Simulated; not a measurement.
# Gd4Ge4Te4, a composed functional: a self-consistent calculation at fixed positions

Program: an electronic-structure code (development build), plane waves with its own PAW datasets. The cell is a known structure type with other elements put in, then strained and with its atoms displaced. It was generated, and needn't be a real material.

## Input

Lengths are in Å, energies in eV and positions fractional. Keys for the starting density, mixing and convergence are left out.

```yaml
crystal:
  lattice:
    - [7.591106, -0.028155, 0.048366]
    - [-0.015084, 4.136776, -0.014431]
    - [0.063455, -0.035337, 10.164638]
  atoms:
    - { symbol: Gd, position: [0.218536, 0.233968, 0.34137] }
    - { symbol: Gd, position: [0.279421, 0.737206, 0.85092] }
    - { symbol: Gd, position: [0.726806, 0.263067, 0.17107] }
    - { symbol: Gd, position: [0.763323, 0.743674, 0.668654] }
    - { symbol: Ge, position: [0.079483, 0.291698, 0.04741] }
    - { symbol: Ge, position: [0.391191, 0.73161, 0.538178] }
    - { symbol: Ge, position: [0.580904, 0.279332, 0.453776] }
    - { symbol: Ge, position: [0.889911, 0.754617, 0.952735] }
    - { symbol: Te, position: [0.082013, 0.231793, 0.645247] }
    - { symbol: Te, position: [0.436786, 0.710584, 0.148913] }
    - { symbol: Te, position: [0.583966, 0.254528, 0.855517] }
    - { symbol: Te, position: [0.940289, 0.775302, 0.359862] }
kpoints:
  mp_grid: { grid: [3, 4, 2], shift: [0.0, 0.0, 0.5] }
magnetization:
  spin_polarized: false
scf:
  occupations: { method: fermi_dirac, width: 0.0172 }
  lower_state_search: "off"
hamiltonian:
  pseudopotentials: { kind: paw }
  xc:
    exchange: { pbe: { weight: 1.0, kappa: 0.656, mu: 0.2264 } }
    correlation: lyp
basis:
  ecutwfc: 420
```

## Result

- Free energy: -82384.8131 eV per cell, -6865.4011 eV per atom (its zero depends on the PAW datasets)
- Energy extrapolated to zero smearing: -82384.8001 eV per cell
- Valence electrons: 192
- k-points at the start of the run: 12
- Spin: not polarised

Electrons near each atom are the smooth valence density's integral over a sphere (radii in Å: Gd 1.40, Ge 1.40, Te 1.40). The spheres may overlap, only waves up to 11 Å⁻¹ are summed, and the values aren't ionic charges.

| Atom | Electrons |
|---|---|
| Gd 1 | 15.91 |
| Gd 2 | 15.83 |
| Gd 3 | 15.88 |
| Gd 4 | 15.85 |
| Ge 5 | 12.85 |
| Ge 6 | 12.85 |
| Ge 7 | 12.86 |
| Ge 8 | 12.84 |
| Te 9 | 14.19 |
| Te 10 | 14.24 |
| Te 11 | 14.24 |
| Te 12 | 14.25 |

Long-wave Fourier components of the smooth valence density, as its integral over the cell times exp(-iG·r), in electrons:

| h k l | d, Å | Re | Im |
|---|---|---|---|
| 0 0 1 | 10.164 | -0.23 | -1.34 |
| 1 0 0 | 7.590 | -0.58 | 0.39 |
| 1 0 1 | 6.119 | 2.94 | 3.97 |
| 1 0 -1 | 6.045 | 5.87 | 5.66 |
| 0 0 2 | 5.082 | 2.34 | 3.95 |
| 1 0 2 | 4.248 | 13.4 | -4.54 |
| 1 0 -2 | 4.199 | -12.2 | -4.59 |
| 0 1 0 | 4.137 | -7.36 | 0.09 |
| 0 1 -1 | 3.841 | 14.5 | 0.12 |
| 0 1 1 | 3.822 | -23.7 | 2.94 |
| 2 0 0 | 3.795 | -3.85 | -2.59 |
| 1 -1 0 | 3.643 | 6.20 | 1.99 |
| 1 1 0 | 3.621 | 6.74 | -0.92 |
| 2 0 1 | 3.570 | 2.89 | -3.49 |

This state isn't known to be the ground state.
